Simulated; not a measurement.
# Si4Ni6La2, r2SCAN: a self-consistent calculation at fixed positions

Program: an electronic-structure code (development build), plane waves with its own PAW datasets. The cell is disordered. It was generated, and needn't be a real material.

## Input

Lengths are in Å, energies in eV and positions fractional. Keys for the starting density, mixing and convergence are left out.

```yaml
crystal:
  lattice:
    - [6.470728, -0.115221, -0.849564]
    - [0.943321, 4.829959, 4.231807]
    - [1.249098, -1.908969, 4.773718]
  atoms:
    - { symbol: Si, position: [0.882953, 0.045339, 0.081307] }
    - { symbol: Si, position: [0.481122, 0.532142, 0.557397] }
    - { symbol: Si, position: [0.834565, 0.348767, 0.192545] }
    - { symbol: Si, position: [0.124662, 0.490938, 0.302916] }
    - { symbol: Ni, position: [0.208161, 0.291066, 0.008817] }
    - { symbol: Ni, position: [0.919218, 0.72066, 0.987737] }
    - { symbol: Ni, position: [0.606617, 0.921002, 0.400853] }
    - { symbol: Ni, position: [0.582529, 0.250683, 0.945994] }
    - { symbol: Ni, position: [0.816051, 0.551392, 0.671635] }
    - { symbol: Ni, position: [0.941486, 0.204987, 0.624772] }
    - { symbol: La, position: [0.164324, 0.862803, 0.461798] }
    - { symbol: La, position: [0.476049, 0.717976, 0.978943] }
kpoints:
  mp_grid: { grid: [3, 3, 4], shift: [0.0, 0.0, 0.0] }
magnetization:
  spin_polarized: false
scf:
  occupations: { method: fermi_dirac }
  lower_state_search: "off"
hamiltonian:
  pseudopotentials: { kind: paw }
  xc: r2scan
basis:
  ecutwfc: 500
```

## Result

- Free energy: -50157.2916 eV per cell, -4179.7743 eV per atom (its zero depends on the PAW datasets)
- Energy extrapolated to zero smearing: -50157.1571 eV per cell
- Valence electrons: 146
- k-points at the start of the run: 19
- Spin: not polarised

Electrons near each atom are the smooth valence density's integral over a sphere (radii in Å: Si 1.40, Ni 1.38, La 1.40). The spheres may overlap, only waves up to 11 Å⁻¹ are summed, and the values aren't ionic charges.

| Atom | Electrons |
|---|---|
| Si 1 | 3.85 |
| Si 2 | 3.47 |
| Si 3 | 3.70 |
| Si 4 | 3.67 |
| Ni 5 | 17.56 |
| Ni 6 | 17.86 |
| Ni 7 | 17.64 |
| Ni 8 | 17.79 |
| Ni 9 | 17.72 |
| Ni 10 | 17.85 |
| La 11 | 8.41 |
| La 12 | 8.36 |

Long-wave Fourier components of the smooth valence density, as its integral over the cell times exp(-iG·r), in electrons:

| h k l | d, Å | Re | Im |
|---|---|---|---|
| 1 0 0 | 6.478 | 12.6 | 25.7 |
| 0 1 0 | 6.070 | -4.93 | -7.59 |
| 0 0 1 | 4.916 | 15.2 | 15.9 |
| 0 1 1 | 4.716 | -3.78 | -30.7 |
| 1 1 0 | 4.435 | -22.1 | -2.75 |
| 1 -1 0 | 4.423 | -0.10 | -1.82 |
| 1 0 1 | 4.151 | -19.4 | 1.93 |
| 1 1 1 | 4.033 | 4.87 | 39.6 |
| 1 0 -1 | 3.717 | 10.6 | -25.8 |
| 1 -1 -1 | 3.625 | 1.95 | -24.7 |
| 0 1 -1 | 3.295 | -25.6 | 5.33 |
| 2 0 0 | 3.239 | 9.68 | -2.29 |
| 0 2 1 | 3.118 | -22.5 | -12.9 |
| 0 2 0 | 3.035 | -33.4 | 0.17 |

This state isn't known to be the ground state.
